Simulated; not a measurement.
# La4I2Ag4, PBE: a self-consistent calculation at fixed positions

Program: an electronic-structure code (development build), plane waves with its own PAW datasets. The cell is a known structure type with other elements put in, at an estimated volume. It was generated, and needn't be a real material.

## Input

Lengths are in Å, energies in eV and positions fractional. Keys for the starting density, mixing and convergence are left out.

```yaml
crystal:
  lattice:
    - [4.20868, 0.0, 0.0]
    - [-2.10434, 3.644827, 0.0]
    - [0.0, 0.0, 18.456079]
  atoms:
    - { symbol: La, position: [0.0, 0.0, 0.39078] }
    - { symbol: La, position: [0.0, 0.0, 0.89078] }
    - { symbol: La, position: [0.0, 0.0, 0.10922] }
    - { symbol: La, position: [0.0, 0.0, 0.60922] }
    - { symbol: I, position: [0.6667, 0.3333, 0.25] }
    - { symbol: I, position: [0.3334, 0.6667, 0.75] }
    - { symbol: Ag, position: [0.6667, 0.3333, 0.50262] }
    - { symbol: Ag, position: [0.3334, 0.6667, 0.00262] }
    - { symbol: Ag, position: [0.6667, 0.3333, 0.99738] }
    - { symbol: Ag, position: [0.3333, 0.6666, 0.49738] }
kpoints:
  mp_grid: { grid: [5, 5, 1], shift: [0.0, 0.0, 0.0] }
magnetization:
  spin_polarized: false
scf:
  occupations: { method: gaussian, width: 0.1616 }
  lower_state_search: "off"
hamiltonian:
  pseudopotentials: { kind: paw }
  xc: pbe
basis:
  ecutwfc: 420
```

## Result

- Free energy: -70391.8079 eV per cell, -7039.1808 eV per atom (its zero depends on the PAW datasets)
- Energy extrapolated to zero smearing: -70391.7682 eV per cell
- Valence electrons: 154
- k-points at the start of the run: 13
- Spin: not polarised

Electrons near each atom are the smooth valence density's integral over a sphere (radii in Å: La 1.40, I 1.40, Ag 1.40). The spheres may overlap, only waves up to 11 Å⁻¹ are summed, and the values aren't ionic charges.

| Atom | Electrons |
|---|---|
| La 1 | 8.21 |
| La 2 | 8.21 |
| La 3 | 8.21 |
| La 4 | 8.21 |
| I 5 | 15.11 |
| I 6 | 15.11 |
| Ag 7 | 18.57 |
| Ag 8 | 18.57 |
| Ag 9 | 18.57 |
| Ag 10 | 18.57 |

Long-wave Fourier components of the smooth valence density, as its integral over the cell times exp(-iG·r), in electrons:

| h k l | d, Å | Re | Im |
|---|---|---|---|
| 0 0 2 | 9.228 | 48.4 | 0.00 |
| 0 0 4 | 4.614 | 64.7 | 0.00 |
| 0 1 0 | 3.645 | -19.2 | 0.00 |
| 1 0 0 | 3.645 | -19.2 | 0.01 |
| 1 -1 0 | 3.645 | -19.2 | 0.01 |
| 0 1 1 | 3.576 | -19.2 | 0.00 |
| 0 1 -1 | 3.576 | 19.2 | 0.00 |
| 1 0 1 | 3.576 | 19.2 | 0.00 |
| 1 0 -1 | 3.576 | -19.2 | 0.01 |
| 1 -1 1 | 3.576 | -19.2 | 0.01 |
| 1 -1 -1 | 3.576 | 19.2 | -0.01 |
| 0 1 2 | 3.390 | -12.3 | 0.00 |
| 0 1 -2 | 3.390 | -12.3 | 0.00 |
| 1 0 2 | 3.390 | -12.3 | 0.00 |

This state isn't known to be the ground state.
